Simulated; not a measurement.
# P8V2, r2SCAN: a self-consistent calculation at fixed positions

Program: an electronic-structure code (development build), plane waves with its own PAW datasets. The cell is strained, with displaced atoms. It was generated, and needn't be a real material.

## Input

Lengths are in Å, energies in eV and positions fractional. Keys for the starting density, mixing and convergence are left out.

```yaml
crystal:
  lattice:
    - [5.154628, -0.041682, -0.079311]
    - [2.620894, -5.457046, -0.065262]
    - [2.135668, -0.042182, -5.700576]
  atoms:
    - { symbol: P, position: [0.537471, 0.553644, 0.798587] }
    - { symbol: P, position: [0.968509, 0.529718, 0.681426] }
    - { symbol: P, position: [0.486713, 0.463523, 0.195061] }
    - { symbol: P, position: [0.084053, 0.427354, 0.31125] }
    - { symbol: V, position: [0.087491, 0.829526, 0.749988] }
    - { symbol: V, position: [0.957723, 0.112272, 0.242695] }
    - { symbol: P, position: [0.382373, 0.819739, 0.311817] }
    - { symbol: P, position: [0.78077, 0.808552, 0.169859] }
    - { symbol: P, position: [0.659289, 0.152473, 0.673488] }
    - { symbol: P, position: [0.213154, 0.176413, 0.793738] }
kpoints:
  mp_grid: { grid: [4, 4, 3], shift: [0.5, 0.5, 0.0] }
magnetization:
  spin_polarized: false
scf:
  occupations: { method: fermi_dirac }
  lower_state_search: "off"
hamiltonian:
  pseudopotentials: { kind: paw }
  xc: r2scan
basis:
  ecutwfc: 500
```

## Result

- Free energy: -11909.0866 eV per cell, -1190.9087 eV per atom (its zero depends on the PAW datasets)
- Energy extrapolated to zero smearing: -11908.9978 eV per cell
- Valence electrons: 66
- k-points at the start of the run: 24
- Spin: not polarised

Electrons near each atom are the smooth valence density's integral over a sphere (radii in Å: P 1.39, V 1.40). The spheres may overlap, only waves up to 11 Å⁻¹ are summed, and the values aren't ionic charges.

| Atom | Electrons |
|---|---|
| P 1 | 5.05 |
| P 2 | 5.36 |
| P 3 | 5.10 |
| P 4 | 5.03 |
| V 5 | 12.56 |
| V 6 | 12.36 |
| P 7 | 5.38 |
| P 8 | 5.08 |
| P 9 | 4.85 |
| P 10 | 5.00 |

Long-wave Fourier components of the smooth valence density, as its integral over the cell times exp(-iG·r), in electrons:

| h k l | d, Å | Re | Im |
|---|---|---|---|
| 0 0 1 | 5.667 | -0.38 | 0.18 |
| 0 1 0 | 5.436 | 6.75 | 2.50 |
| 1 1 0 | 4.410 | 14.8 | -0.18 |
| 1 0 0 | 4.371 | 15.8 | -2.63 |
| 1 1 1 | 4.247 | -6.99 | -0.77 |
| 1 0 1 | 4.192 | 4.99 | 0.72 |
| 0 1 1 | 3.940 | -8.90 | -1.60 |
| 0 1 -1 | 3.905 | 9.55 | 2.92 |
| 1 1 -1 | 3.019 | 8.43 | 0.04 |
| 1 0 -1 | 3.015 | -6.49 | 0.71 |
| 1 2 0 | 2.908 | 4.17 | 1.29 |
| 1 -1 0 | 2.876 | 4.87 | -0.10 |
| 1 2 1 | 2.867 | -22.6 | -4.17 |
| 1 1 2 | 2.866 | -9.50 | -0.10 |

This state isn't known to be the ground state.
